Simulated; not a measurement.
# ErS, a composed functional: a self-consistent calculation at fixed positions

Program: an electronic-structure code (development build), plane waves with its own PAW datasets. The system is an isolated atom, molecule or cluster in a periodic box.

## Input

Lengths are in Å, energies in eV and positions fractional. Keys for the starting density, mixing and convergence are left out.

```yaml
crystal:
  lattice:
    - [11.625002, 0.0, 0.0]
    - [0.0, 12.51424, 0.0]
    - [0.0, 0.0, 10.898522]
  atoms:
    - { symbol: Er, position: [0.452566, 0.574033, 0.348944] }
    - { symbol: S, position: [0.665107, 0.717961, 0.424894] }
kpoints:
  mp_grid: { grid: [1, 1, 1], shift: [0.0, 0.0, 0.0] }
magnetization:
  spin_polarized: false
scf:
  occupations: { method: fermi_dirac, width: 0.0723 }
  lower_state_search: "off"
hamiltonian:
  pseudopotentials: { kind: paw }
  xc: { exchange: { rpbe: 0.7, slater: 0.3 }, correlation: pbesol }
basis:
  ecutwfc: 420
```

## Result

- Free energy: -12905.8799 eV per cell, -6452.9400 eV per atom (its zero depends on the PAW datasets)
- Energy extrapolated to zero smearing: -12905.6172 eV per cell
- Valence electrons: 28
- k-points at the start of the run: 1
- Spin: not polarised

Electrons near each atom are the smooth valence density's integral over a sphere (radii in Å: Er 1.40, S 1.32). The spheres may overlap, only waves up to 11 Å⁻¹ are summed, and the values aren't ionic charges.

| Atom | Electrons |
|---|---|
| Er 1 | 19.89 |
| S 2 | 4.93 |

Long-wave Fourier components of the smooth valence density, as its integral over the cell times exp(-iG·r), in electrons:

| h k l | d, Å | Re | Im |
|---|---|---|---|
| 0 1 0 | 12.514 | -19.8 | 15.5 |
| 1 0 0 | 11.625 | -22.9 | -0.68 |
| 0 0 1 | 10.899 | -17.5 | -19.5 |
| 1 1 0 | 8.517 | 15.4 | -7.43 |
| 1 -1 0 | 8.517 | 20.1 | 15.8 |
| 0 1 1 | 8.219 | 21.4 | 4.79 |
| 0 1 -1 | 8.219 | 1.60 | -25.4 |
| 1 0 1 | 7.951 | 11.3 | 15.8 |
| 1 0 -1 | 7.951 | 16.3 | -17.8 |
| 1 1 1 | 6.711 | -11.9 | -8.43 |
| 1 1 -1 | 6.711 | -3.29 | 19.0 |
| 1 -1 1 | 6.711 | -0.99 | -23.2 |
| 1 -1 -1 | 6.711 | -24.5 | 4.37 |
| 0 2 0 | 6.257 | 6.66 | -17.6 |

This state isn't known to be the ground state.
